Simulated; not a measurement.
# Zn15O16, PBE +U: a self-consistent calculation at fixed positions

Program: an electronic-structure code (development build), plane waves with its own PAW datasets. The cell is a crystal's, with a point defect. It was generated, and needn't be a real material.

## Input

Lengths are in Å, energies in eV and positions fractional. Keys for the starting density, mixing and convergence are left out.

```yaml
crystal:
  lattice:
    - [6.4886331, 0.0, 0.0]
    - [-3.24431655, 5.6193211, 0.0]
    - [0.0, 0.0, 10.47914246]
  atoms:
    - { symbol: Zn, position: [0.166666667, 0.833333333, 0.5] }
    - { symbol: Zn, position: [0.166666667, 0.333333333, 0.0] }
    - { symbol: Zn, position: [0.166666667, 0.333333333, 0.5] }
    - { symbol: Zn, position: [0.666666667, 0.833333333, 0.0] }
    - { symbol: Zn, position: [0.666666667, 0.833333333, 0.5] }
    - { symbol: Zn, position: [0.666666667, 0.333333333, 0.0] }
    - { symbol: Zn, position: [0.666666667, 0.333333333, 0.5] }
    - { symbol: Zn, position: [0.340857473, 0.659142527, 0.252465096] }
    - { symbol: Zn, position: [0.333333333, 0.666666667, 0.75] }
    - { symbol: Zn, position: [0.340857473, 0.181714946, 0.252465096] }
    - { symbol: Zn, position: [0.333333333, 0.166666667, 0.75] }
    - { symbol: Zn, position: [0.818285054, 0.659142527, 0.252465096] }
    - { symbol: Zn, position: [0.833333333, 0.666666667, 0.75] }
    - { symbol: Zn, position: [0.833333333, 0.166666667, 0.25] }
    - { symbol: Zn, position: [0.833333333, 0.166666667, 0.75] }
    - { symbol: O, position: [0.166666667, 0.833333333, 0.195395848] }
    - { symbol: O, position: [0.166666667, 0.833333333, 0.6895] }
    - { symbol: O, position: [0.166666667, 0.333333333, 0.1895] }
    - { symbol: O, position: [0.166666667, 0.333333333, 0.6895] }
    - { symbol: O, position: [0.666666667, 0.833333333, 0.1895] }
    - { symbol: O, position: [0.666666667, 0.833333333, 0.6895] }
    - { symbol: O, position: [0.666666667, 0.333333333, 0.1895] }
    - { symbol: O, position: [0.666666667, 0.333333333, 0.6895] }
    - { symbol: O, position: [0.333333333, 0.666666667, 0.4395] }
    - { symbol: O, position: [0.338540557, 0.661459443, 0.937609778] }
    - { symbol: O, position: [0.333333333, 0.166666667, 0.4395] }
    - { symbol: O, position: [0.338540557, 0.177081115, 0.937609778] }
    - { symbol: O, position: [0.833333333, 0.666666667, 0.4395] }
    - { symbol: O, position: [0.822918885, 0.661459443, 0.937609778] }
    - { symbol: O, position: [0.833333333, 0.166666667, 0.4395] }
    - { symbol: O, position: [0.833333333, 0.166666667, 0.9395] }
kpoints:
  mp_grid: { grid: [3, 3, 2], shift: [0.0, 0.0, 0.5] }
magnetization:
  spin_polarized: true
  initial_magnetization: 1.0
scf:
  occupations: { method: fermi_dirac, width: 0.0408 }
hamiltonian:
  pseudopotentials: { kind: paw }
  xc: pbe
  hubbard:
    projectors: all-electron-ortho-atomic
    sites: [{ species: O, l: p, u_eff: 7.37 }]
basis:
  ecutwfc: 420
total_charge: -1
```

## Result

- Free energy: -58827.3150 eV per cell, -1897.6553 eV per atom (its zero depends on the PAW datasets)
- Energy extrapolated to zero smearing: -58827.3150 eV per cell
- Valence electrons: 277
- k-points at the start of the run: 9 (the crystal's symmetry wasn't imposed)
- Spin: collinear

Electrons near each atom are the smooth valence density's integral over a sphere (radii in Å: Zn 1.40, O 0.95). The spheres may overlap, only waves up to 11 Å⁻¹ are summed, and the values aren't ionic charges. The spin moments are the program's own, from other spheres that don't overlap.

| Atom | Electrons | Spin moment, μB |
|---|---|---|
| Zn 1 | 11.76 | 0.00 |
| Zn 2 | 11.78 | 0.02 |
| Zn 3 | 11.78 | 0.00 |
| Zn 4 | 11.82 | 0.00 |
| Zn 5 | 11.78 | 0.00 |
| Zn 6 | 11.78 | 0.02 |
| Zn 7 | 11.78 | 0.00 |
| Zn 8 | 11.81 | 0.00 |
| Zn 9 | 11.79 | 0.00 |
| Zn 10 | 11.82 | 0.00 |
| Zn 11 | 11.76 | 0.01 |
| Zn 12 | 11.81 | 0.00 |
| Zn 13 | 11.79 | 0.00 |
| Zn 14 | 11.77 | 0.00 |
| Zn 15 | 11.77 | 0.00 |
| O 16 | 5.71 | 0.00 |
| O 17 | 5.82 | 0.00 |
| O 18 | 5.83 | 0.00 |
| O 19 | 5.83 | 0.00 |
| O 20 | 5.83 | 0.00 |
| O 21 | 5.83 | 0.00 |
| O 22 | 5.83 | 0.00 |
| O 23 | 5.83 | 0.00 |
| O 24 | 5.83 | 0.00 |
| O 25 | 5.76 | 0.03 |
| O 26 | 5.83 | 0.00 |
| O 27 | 5.53 | 0.76 |
| O 28 | 5.83 | 0.00 |
| O 29 | 5.76 | 0.03 |
| O 30 | 5.83 | 0.00 |
| O 31 | 5.82 | 0.00 |

Long-wave Fourier components of the smooth valence density, as its integral over the cell times exp(-iG·r), in electrons:

| h k l | d, Å | Re | Im |
|---|---|---|---|
| 0 0 1 | 10.479 | -12.1 | 0.00 |
| 1 0 0 | 5.619 | -7.38 | 10.4 |
| 1 -1 0 | 5.619 | 7.38 | 10.4 |
| 0 1 0 | 5.619 | -7.68 | -9.75 |
| 0 0 2 | 5.240 | -10.9 | 1.42 |
| 1 0 1 | 4.952 | -4.86 | 10.9 |
| 1 0 -1 | 4.952 | -6.02 | 8.17 |
| 1 -1 1 | 4.952 | 6.02 | 8.17 |
| 1 -1 -1 | 4.952 | 4.86 | 10.9 |
| 0 1 1 | 4.952 | -6.60 | -7.75 |
| 0 1 -1 | 4.952 | -4.92 | -10.2 |
| 1 0 2 | 3.832 | -3.42 | 7.44 |
| 1 0 -2 | 3.832 | -3.63 | 8.34 |
| 1 -1 2 | 3.832 | 3.63 | 8.34 |

This state isn't known to be the ground state.
